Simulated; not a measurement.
# CaPd2Si2, PBE: a self-consistent calculation at fixed positions

Program: an electronic-structure code (development build), plane waves with its own PAW datasets. The cell is a known structure type with other elements put in, then strained and with its atoms displaced. It was generated, and needn't be a real material.

## Input

Lengths are in Å, energies in eV and positions fractional. Keys for the starting density, mixing and convergence are left out.

```yaml
crystal:
  lattice:
    - [0.067933, 4.226337, -0.02828]
    - [4.212275, 0.067933, -0.025815]
    - [2.170043, 2.179932, -4.756528]
  atoms:
    - { symbol: Ca, position: [0.034436, 0.004587, 0.989774] }
    - { symbol: Pd, position: [0.732318, 0.235558, 0.488456] }
    - { symbol: Pd, position: [0.235063, 0.755151, 0.507022] }
    - { symbol: Si, position: [0.364534, 0.358769, 0.304968] }
    - { symbol: Si, position: [0.625258, 0.632367, 0.717382] }
kpoints:
  mp_grid: { grid: [5, 5, 4], shift: [0.0, 0.0, 0.0] }
magnetization:
  spin_polarized: false
scf:
  occupations: { method: fermi_dirac }
  lower_state_search: "off"
hamiltonian:
  pseudopotentials: { kind: paw }
  xc: pbe
basis:
  ecutwfc: 420
```

## Result

- Free energy: -17036.9870 eV per cell, -3407.3974 eV per atom (its zero depends on the PAW datasets)
- Energy extrapolated to zero smearing: -17036.9553 eV per cell
- Valence electrons: 54
- k-points at the start of the run: 51
- Spin: not polarised

Electrons near each atom are the smooth valence density's integral over a sphere (radii in Å: Ca 1.40, Pd 1.40, Si 1.40). The spheres may overlap, only waves up to 11 Å⁻¹ are summed, and the values aren't ionic charges.

| Atom | Electrons |
|---|---|
| Ca 1 | 8.50 |
| Pd 2 | 17.83 |
| Pd 3 | 17.80 |
| Si 4 | 4.05 |
| Si 5 | 3.80 |

Long-wave Fourier components of the smooth valence density, as its integral over the cell times exp(-iG·r), in electrons:

| h k l | d, Å | Re | Im |
|---|---|---|---|
| 0 0 1 | 4.729 | -23.6 | 0.15 |
| 1 0 1 | 3.876 | 6.60 | -0.75 |
| 0 1 1 | 3.864 | 1.40 | 0.18 |
| 1 0 0 | 3.838 | 3.80 | -1.57 |
| 0 1 0 | 3.829 | 5.99 | -0.22 |
| 1 1 1 | 3.031 | -15.3 | -4.48 |
| 1 -1 0 | 2.936 | -15.4 | -2.72 |
| 1 1 2 | 2.573 | 23.9 | 2.69 |
| 1 0 2 | 2.543 | 3.39 | -0.88 |
| 0 1 2 | 2.538 | 9.38 | 0.55 |
| 1 1 0 | 2.531 | 24.2 | 1.49 |
| 1 0 -1 | 2.511 | 4.55 | -1.30 |
| 0 1 -1 | 2.509 | 5.62 | -0.34 |
| 1 -1 1 | 2.495 | 23.8 | 1.18 |

This state isn't known to be the ground state.
